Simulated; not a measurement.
# S6Zn5SnB2, r2SCAN: a self-consistent calculation at fixed positions

Program: an electronic-structure code (development build), plane waves with its own PAW datasets. The cell is a crystal's, with a point defect. It was generated, and needn't be a real material.

## Input

Lengths are in Å, energies in eV and positions fractional. Keys for the starting density, mixing and convergence are left out.

```yaml
crystal:
  lattice:
    - [4.864703, -0.025574, 0.002415]
    - [-0.045563, 8.686424, -0.021584]
    - [-0.842487, -0.010294, 5.932895]
  atoms:
    - { symbol: S, position: [0.679798, 0.25275, 0.427865] }
    - { symbol: S, position: [0.333351, 0.748974, 0.556256] }
    - { symbol: Zn, position: [0.704371, 0.55764, 0.309355] }
    - { symbol: Sn, position: [0.274477, 0.055842, 0.668501] }
    - { symbol: Zn, position: [0.257819, 0.440683, 0.663523] }
    - { symbol: Zn, position: [0.739102, 0.935464, 0.329345] }
    - { symbol: B, position: [0.394877, 0.243205, 0.243457] }
    - { symbol: B, position: [0.599895, 0.752379, 0.74655] }
    - { symbol: S, position: [0.247623, 0.070299, 0.17237] }
    - { symbol: S, position: [0.762751, 0.581076, 0.820176] }
    - { symbol: S, position: [0.751233, 0.916686, 0.841253] }
    - { symbol: S, position: [0.265371, 0.413676, 0.178664] }
    - { symbol: Zn, position: [0.824334, 0.247653, 0.977395] }
    - { symbol: Zn, position: [0.181634, 0.752867, 0.026699] }
kpoints:
  mp_grid: { grid: [4, 2, 3], shift: [0.5, 0.0, 0.0] }
magnetization:
  spin_polarized: false
scf:
  occupations: { method: fermi_dirac }
  lower_state_search: "off"
hamiltonian:
  pseudopotentials: { kind: paw }
  xc: r2scan
basis:
  ecutwfc: 500
```

## Result

- Free energy: -28412.0349 eV per cell, -2029.4311 eV per atom (its zero depends on the PAW datasets)
- Energy extrapolated to zero smearing: -28411.9631 eV per cell
- Valence electrons: 116
- k-points at the start of the run: 12
- Spin: not polarised

Electrons near each atom are the smooth valence density's integral over a sphere (radii in Å: S 1.32, Zn 1.40, Sn 1.40, B 1.15). The spheres may overlap, only waves up to 11 Å⁻¹ are summed, and the values aren't ionic charges.

| Atom | Electrons |
|---|---|
| S 1 | 5.68 |
| S 2 | 5.75 |
| Zn 3 | 10.89 |
| Sn 4 | 12.03 |
| Zn 5 | 10.84 |
| Zn 6 | 10.90 |
| B 7 | 4.19 |
| B 8 | 4.18 |
| S 9 | 5.67 |
| S 10 | 5.58 |
| S 11 | 5.72 |
| S 12 | 5.72 |
| Zn 13 | 10.93 |
| Zn 14 | 10.91 |

Long-wave Fourier components of the smooth valence density, as its integral over the cell times exp(-iG·r), in electrons:

| h k l | d, Å | Re | Im |
|---|---|---|---|
| 0 1 0 | 8.686 | 1.92 | 0.19 |
| 0 0 1 | 5.933 | 1.03 | -0.87 |
| 0 1 -1 | 4.911 | -1.26 | -0.60 |
| 0 1 1 | 4.888 | 1.16 | 1.39 |
| 1 0 0 | 4.816 | -4.42 | -0.96 |
| 0 2 0 | 4.343 | 5.94 | 1.18 |
| 1 -1 0 | 4.232 | 0.82 | 0.36 |
| 1 1 0 | 4.193 | 1.58 | -1.33 |
| 1 0 -1 | 4.026 | -4.27 | -0.03 |
| 1 -1 -1 | 3.661 | -10.1 | 1.58 |
| 1 1 -1 | 3.644 | 10.3 | 2.34 |
| 0 2 -1 | 3.513 | -21.5 | -1.06 |
| 1 0 1 | 3.507 | 30.6 | 3.43 |
| 0 2 1 | 3.496 | -20.4 | -0.69 |

This state isn't known to be the ground state.
